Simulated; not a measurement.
# CdSnNa2S4, a composed functional: a self-consistent calculation at fixed positions

Program: an electronic-structure code (development build), plane waves with its own PAW datasets. The cell is a slab in vacuum. It was generated, and needn't be a real material.

## Input

Lengths are in Å, energies in eV and positions fractional. Keys for the starting density, mixing and convergence are left out.

```yaml
crystal:
  lattice:
    - [6.66093, 0.0, 0.0]
    - [3.189584, 5.64276, 0.0]
    - [0.0, 0.0, 15.529094]
  atoms:
    - { symbol: Cd, position: [0.6835, 0.198535, 0.335253] }
    - { symbol: Sn, position: [0.679075, 0.195931, 0.067289] }
    - { symbol: Na, position: [0.96787, 0.559461, 0.263885] }
    - { symbol: Na, position: [0.307203, 0.889173, 0.16685] }
    - { symbol: S, position: [0.671541, 0.409025, 0.197241] }
    - { symbol: S, position: [0.367873, 0.142239, 0.025159] }
    - { symbol: S, position: [0.999907, 0.81081, 0.09079] }
    - { symbol: S, position: [0.38441, 0.083054, 0.311576] }
kpoints:
  mp_grid: { grid: [3, 3, 1], shift: [0.0, 0.5, 0.0] }
magnetization:
  spin_polarized: false
scf:
  occupations: { method: gaussian, width: 0.0204 }
  lower_state_search: "off"
hamiltonian:
  pseudopotentials: { kind: paw }
  xc: { exchange: r2scan, correlation: pbe }
basis:
  ecutwfc: 500
```

## Result

- Free energy: -20908.6328 eV per cell, -2613.5791 eV per atom (its zero depends on the PAW datasets)
- Energy extrapolated to zero smearing: -20908.6328 eV per cell
- Valence electrons: 76
- k-points at the start of the run: 5
- Spin: not polarised

Electrons near each atom are the smooth valence density's integral over a sphere (radii in Å: Cd 1.40, Sn 1.40, Na 1.40, S 1.32). The spheres may overlap, only waves up to 11 Å⁻¹ are summed, and the values aren't ionic charges.

| Atom | Electrons |
|---|---|
| Cd 1 | 18.57 |
| Sn 2 | 12.19 |
| Na 3 | 8.13 |
| Na 4 | 8.28 |
| S 5 | 5.36 |
| S 6 | 5.20 |
| S 7 | 5.26 |
| S 8 | 5.20 |

Long-wave Fourier components of the smooth valence density, as the integral over the cell of the density times exp(-iG·r), in electrons:

| h k l | d, Å | Re | Im |
|---|---|---|---|
| 0 0 1 | 15.529 | 16.6 | -53.9 |
| 0 0 2 | 7.764 | -13.8 | -5.12 |
| 1 0 0 | 5.799 | -11.8 | 17.7 |
| 1 1 0 | 5.673 | 11.7 | 15.3 |
| 0 1 0 | 5.643 | 13.4 | -23.6 |
| 1 0 1 | 5.432 | 12.1 | 2.93 |
| 1 0 -1 | 5.432 | -14.6 | -9.76 |
| 1 1 1 | 5.329 | 10.1 | -7.06 |
| 1 1 -1 | 5.329 | -4.82 | 9.71 |
| 0 1 1 | 5.303 | -8.26 | -4.60 |
| 0 1 -1 | 5.303 | 19.8 | 7.03 |
| 0 0 3 | 5.176 | 18.3 | -5.89 |
| 1 0 2 | 4.646 | -11.5 | -6.17 |
| 1 0 -2 | 4.646 | 6.23 | 0.21 |

This state isn't known to be the ground state.
